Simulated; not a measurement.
# OHI, PBE: a self-consistent calculation at fixed positions

Program: an electronic-structure code (development build), plane waves with its own PAW datasets. The system is an isolated atom, molecule or cluster in a periodic box.

## Input

Lengths are in Å, energies in eV and positions fractional. Keys for the starting density, mixing and convergence are left out.

```yaml
crystal:
  lattice:
    - [13.343651, 0.0, 0.0]
    - [0.0, 13.01061, 0.0]
    - [0.0, 0.0, 13.917175]
  atoms:
    - { symbol: O, position: [0.552270857, 0.540810054, 0.502857554] }
    - { symbol: H, position: [0.535415455, 0.537528531, 0.570721671] }
    - { symbol: I, position: [0.447729143, 0.459189946, 0.429278329] }
kpoints:
  mp_grid: { grid: [1, 1, 1], shift: [0.0, 0.0, 0.0] }
magnetization:
  spin_polarized: false
scf:
  occupations: { method: fermi_dirac }
  lower_state_search: "off"
hamiltonian:
  pseudopotentials: { kind: paw }
  xc: pbe
basis:
  ecutwfc: 420
```

## Result

- Free energy: -8094.4924 eV per cell, -2698.1641 eV per atom (its zero depends on the PAW datasets)
- Energy extrapolated to zero smearing: -8094.4924 eV per cell
- Valence electrons: 24
- k-points at the start of the run: 1
- Spin: not polarised

Electrons near each atom are the smooth valence density's integral over a sphere (radii in Å: O 0.95, H 0.66, I 1.40). The spheres may overlap, only waves up to 11 Å⁻¹ are summed, and the values aren't ionic charges.

| Atom | Electrons |
|---|---|
| O 1 | 5.75 |
| H 2 | 1.04 |
| I 3 | 15.05 |

Long-wave Fourier components of the smooth valence density, as its integral over the cell times exp(-iG·r), in electrons:

| h k l | d, Å | Re | Im |
|---|---|---|---|
| 0 0 1 | 13.917 | -21.7 | -6.64 |
| 1 0 0 | 13.344 | -22.1 | -3.12 |
| 0 1 0 | 13.011 | -22.5 | -2.40 |
| 1 0 1 | 9.632 | 17.7 | 8.64 |
| 1 0 -1 | 9.632 | 22.3 | -3.56 |
| 0 1 1 | 9.504 | 18.6 | 8.17 |
| 0 1 -1 | 9.504 | 22.2 | -4.26 |
| 1 1 0 | 9.315 | 18.9 | 5.11 |
| 1 -1 0 | 9.315 | 22.5 | 0.71 |
| 1 1 1 | 7.741 | -13.3 | -9.37 |
| 1 1 -1 | 7.741 | -21.0 | 1.09 |
| 1 -1 1 | 7.741 | -20.0 | -6.77 |
| 1 -1 -1 | 7.741 | -20.9 | 5.61 |
| 0 0 2 | 6.959 | 15.9 | 11.0 |

This state isn't known to be the ground state.
